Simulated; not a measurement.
# Au2As2O7, a composed functional: a self-consistent calculation at fixed positions

Program: an electronic-structure code (development build), plane waves with its own PAW datasets. The cell is a known structure type with other elements put in, then strained and with its atoms displaced. It was generated, and needn't be a real material.

## Input

Lengths are in Å, energies in eV and positions fractional. Keys for the starting density, mixing and convergence are left out.

```yaml
crystal:
  lattice:
    - [3.606322, 4.194002, -0.000323]
    - [3.576197, -4.168168, 0.041282]
    - [1.674406, 0.029072, -4.608012]
  atoms:
    - { symbol: Au, position: [0.369441, 0.66617, 0.506242] }
    - { symbol: Au, position: [0.703571, 0.360742, 0.451692] }
    - { symbol: As, position: [0.216606, 0.211098, 0.100824] }
    - { symbol: As, position: [0.805209, 0.834695, 0.880763] }
    - { symbol: O, position: [0.014532, 0.988058, 0.994309] }
    - { symbol: O, position: [0.343248, 0.394938, 0.745295] }
    - { symbol: O, position: [0.602251, 0.613531, 0.264126] }
    - { symbol: O, position: [0.365347, 0.088031, 0.302518] }
    - { symbol: O, position: [0.942122, 0.638402, 0.645109] }
    - { symbol: O, position: [0.643867, 0.967161, 0.681327] }
    - { symbol: O, position: [0.069769, 0.396229, 0.289156] }
kpoints:
  mp_grid: { grid: [4, 4, 4], shift: [0.0, 0.5, 0.5] }
magnetization:
  spin_polarized: false
scf:
  occupations: { method: fermi_dirac }
  lower_state_search: "off"
hamiltonian:
  pseudopotentials: { kind: paw }
  xc:
    exchange: { pbe: { weight: 1.0, kappa: 1.02, mu: 0.2076 } }
    correlation: pbe
basis:
  ecutwfc: 420
```

## Result

- Free energy: -39924.3919 eV per cell, -3629.4902 eV per atom (its zero depends on the PAW datasets)
- Energy extrapolated to zero smearing: -39924.3217 eV per cell
- Valence electrons: 110
- k-points at the start of the run: 32
- Spin: not polarised

Electrons near each atom are the smooth valence density's integral over a sphere (radii in Å: Au 1.40, As 1.40, O 0.95). The spheres may overlap, only waves up to 11 Å⁻¹ are summed, and the values aren't ionic charges.

| Atom | Electrons |
|---|---|
| Au 1 | 19.51 |
| Au 2 | 18.63 |
| As 3 | 17.01 |
| As 4 | 16.44 |
| O 5 | 5.99 |
| O 6 | 6.15 |
| O 7 | 6.27 |
| O 8 | 5.92 |
| O 9 | 5.60 |
| O 10 | 5.85 |
| O 11 | 5.82 |

Long-wave Fourier components of the smooth valence density, as its integral over the cell times exp(-iG·r), in electrons:

| h k l | d, Å | Re | Im |
|---|---|---|---|
| 1 0 0 | 5.268 | -7.29 | 1.19 |
| 0 1 0 | 5.250 | -9.60 | -0.12 |
| 0 0 1 | 4.617 | -14.8 | -3.74 |
| 1 -1 0 | 4.181 | 18.6 | 3.78 |
| 1 0 1 | 4.052 | 9.18 | -2.30 |
| 0 1 1 | 4.010 | 7.00 | 1.91 |
| 1 1 0 | 3.382 | -3.79 | -1.28 |
| 1 1 1 | 3.310 | -49.7 | 6.87 |
| 1 -1 1 | 3.115 | 24.8 | 2.15 |
| 0 1 -1 | 3.098 | 41.0 | -9.57 |
| 1 0 -1 | 3.086 | 30.6 | -7.30 |
| 1 -1 -1 | 3.084 | 37.9 | -2.62 |
| 2 0 0 | 2.634 | -16.9 | 5.36 |
| 0 2 0 | 2.625 | -7.87 | 3.44 |

This state isn't known to be the ground state.
